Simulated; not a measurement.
# SnLuPd2, LDA: a self-consistent calculation at fixed positions

Program: an electronic-structure code (development build), plane waves with its own PAW datasets. The cell is strained, with displaced atoms. It was generated, and needn't be a real material.

## Input

Lengths are in Å, energies in eV and positions fractional. Keys for the starting density, mixing and convergence are left out.

```yaml
crystal:
  lattice:
    - [-0.009266, 3.385094, 3.360429]
    - [3.312731, 0.001444, 3.349719]
    - [3.248566, 3.310219, 0.065608]
  atoms:
    - { symbol: Sn, position: [0.496525, 0.507454, 0.526573] }
    - { symbol: Lu, position: [0.994036, 0.005473, 0.023832] }
    - { symbol: Pd, position: [0.265944, 0.250619, 0.257093], spin: 1, spin_axis: [-0.29614, 0.94901, 0.10811] }
    - { symbol: Pd, position: [0.72, 0.811441, 0.688009], spin: 1, spin_axis: [0.06929, 0.11345, 0.99113] }
kpoints:
  mp_grid: { grid: [5, 5, 5], shift: [0.5, 0.0, 0.0] }
magnetization:
  noncollinear: true
  spin_orbit: false
scf:
  occupations: { method: fermi_dirac, width: 0.1436 }
hamiltonian:
  pseudopotentials: { kind: paw }
  xc: lda
basis:
  ecutwfc: 420
```

## Result

- Free energy: -34064.9991 eV per cell, -8516.2498 eV per atom (its zero depends on the PAW datasets)
- Energy extrapolated to zero smearing: -34064.9443 eV per cell
- Valence electrons: 75
- k-points at the start of the run: 63
- Spin: spinor wavefunctions, with every site's spin moment under 0.01 μB

Electrons near each atom are the smooth valence density's integral over a sphere (radii in Å: Sn 1.40, Lu 1.40, Pd 1.40). The spheres may overlap, only waves up to 11 Å⁻¹ are summed, and the values aren't ionic charges.

| Atom | Electrons |
|---|---|
| Sn 1 | 12.41 |
| Lu 2 | 23.10 |
| Pd 3 | 17.41 |
| Pd 4 | 17.48 |

Long-wave Fourier components of the smooth valence density, as its integral over the cell times exp(-iG·r), in electrons:

| h k l | d, Å | Re | Im |
|---|---|---|---|
| 1 0 0 | 3.866 | 5.70 | 0.33 |
| 1 1 1 | 3.853 | 14.3 | -0.87 |
| 0 1 0 | 3.851 | 14.8 | -1.22 |
| 0 0 1 | 3.752 | 3.76 | -2.30 |
| 1 0 1 | 3.346 | 3.90 | -8.46 |
| 1 1 0 | 3.321 | 2.21 | 3.63 |
| 0 1 1 | 3.284 | 1.41 | -4.64 |
| 2 1 1 | 2.385 | 38.7 | -1.51 |
| 1 -1 0 | 2.370 | 38.0 | 5.64 |
| 1 2 1 | 2.355 | 38.6 | -7.30 |
| 0 1 -1 | 2.330 | 36.0 | -3.59 |
| 1 1 2 | 2.318 | 35.9 | -3.13 |
| 1 0 -1 | 2.316 | 38.0 | 1.51 |
| 2 0 1 | 2.035 | 14.6 | 1.59 |

This state isn't known to be the ground state.
